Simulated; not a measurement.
# I2O6Li2, a composed functional: a self-consistent calculation at fixed positions

Program: an electronic-structure code (development build), plane waves with its own PAW datasets. The cell is strained, with displaced atoms. It was generated, and needn't be a real material.

## Input

Lengths are in Å, energies in eV and positions fractional. Keys for the starting density, mixing and convergence are left out.

```yaml
crystal:
  lattice:
    - [2.745404, 4.761665, -0.09533]
    - [-2.783103, 4.783431, 0.005811]
    - [-0.095479, -0.04879, 5.380632]
  atoms:
    - { symbol: I, position: [0.323925, 0.342218, 0.239749] }
    - { symbol: I, position: [0.65811, 0.671098, 0.735307] }
    - { symbol: O, position: [0.340034, 0.663283, 0.009139] }
    - { symbol: O, position: [0.330496, 0.01864, 0.495619] }
    - { symbol: O, position: [0.995664, 0.336015, 0.013133] }
    - { symbol: O, position: [0.655318, 0.360964, 0.50418] }
    - { symbol: O, position: [0.662117, 0.001078, 0.005153] }
    - { symbol: O, position: [0.995409, 0.682242, 0.503998] }
    - { symbol: Li, position: [0.012124, 0.99313, 0.249339] }
    - { symbol: Li, position: [0.994214, 0.997711, 0.753724] }
kpoints:
  mp_grid: { grid: [2, 2, 2], shift: [0, 0, 0] }
magnetization:
  spin_polarized: false
scf:
  occupations: { method: fermi_dirac, width: 0.1104 }
hamiltonian:
  pseudopotentials: { kind: paw }
  xc: { exchange: pbe, correlation: pbe, exx: { coeff: 0.308 } }
basis:
  ecutwfc: 420
```

## Result

The hybrid ran on the mesh above. Its free energy and density were then corrected to a 4×4×4 mesh, by adding the change that a PBE run showed between the two meshes.

- Free energy: -18834.3619 eV per cell, -1883.4362 eV per atom (its zero depends on the PAW datasets)
- Valence electrons: 76
- k-points at the start of the run: 8
- Spin: not polarised

Electrons near each atom are the smooth valence density's integral over a sphere (radii in Å: I 1.40, O 0.95, Li 1.40). The spheres may overlap, only waves up to 11 Å⁻¹ are summed, and the values aren't ionic charges.

| Atom | Electrons |
|---|---|
| I 1 | 14.60 |
| I 2 | 14.59 |
| O 3 | 5.53 |
| O 4 | 5.54 |
| O 5 | 5.54 |
| O 6 | 5.56 |
| O 7 | 5.51 |
| O 8 | 5.51 |
| Li 9 | 2.77 |
| Li 10 | 2.71 |

Long-wave Fourier components of the smooth valence density, as the integral over the cell of the density times exp(-iG·r), in electrons:

| h k l | d, Å | Re | Im |
|---|---|---|---|
| 0 0 1 | 5.377 | -0.32 | -0.87 |
| 0 1 0 | 4.800 | -9.30 | 0.84 |
| 1 1 0 | 4.772 | -8.44 | -0.40 |
| 1 0 0 | 4.765 | -8.98 | -0.73 |
| 1 0 -1 | 3.640 | 19.9 | -0.09 |
| 0 1 1 | 3.620 | -18.7 | -0.94 |
| 1 1 -1 | 3.603 | -18.3 | 0.98 |
| 0 1 -1 | 3.542 | 19.1 | -2.36 |
| 1 1 1 | 3.537 | 18.6 | 1.85 |
| 1 0 1 | 3.497 | -19.1 | -2.30 |
| 1 2 0 | 2.767 | 6.88 | 1.25 |
| 1 -1 0 | 2.763 | 11.0 | 0.68 |
| 2 1 0 | 2.747 | 9.73 | 1.50 |
| 0 0 2 | 2.689 | 3.46 | -4.37 |

This state isn't known to be the ground state.
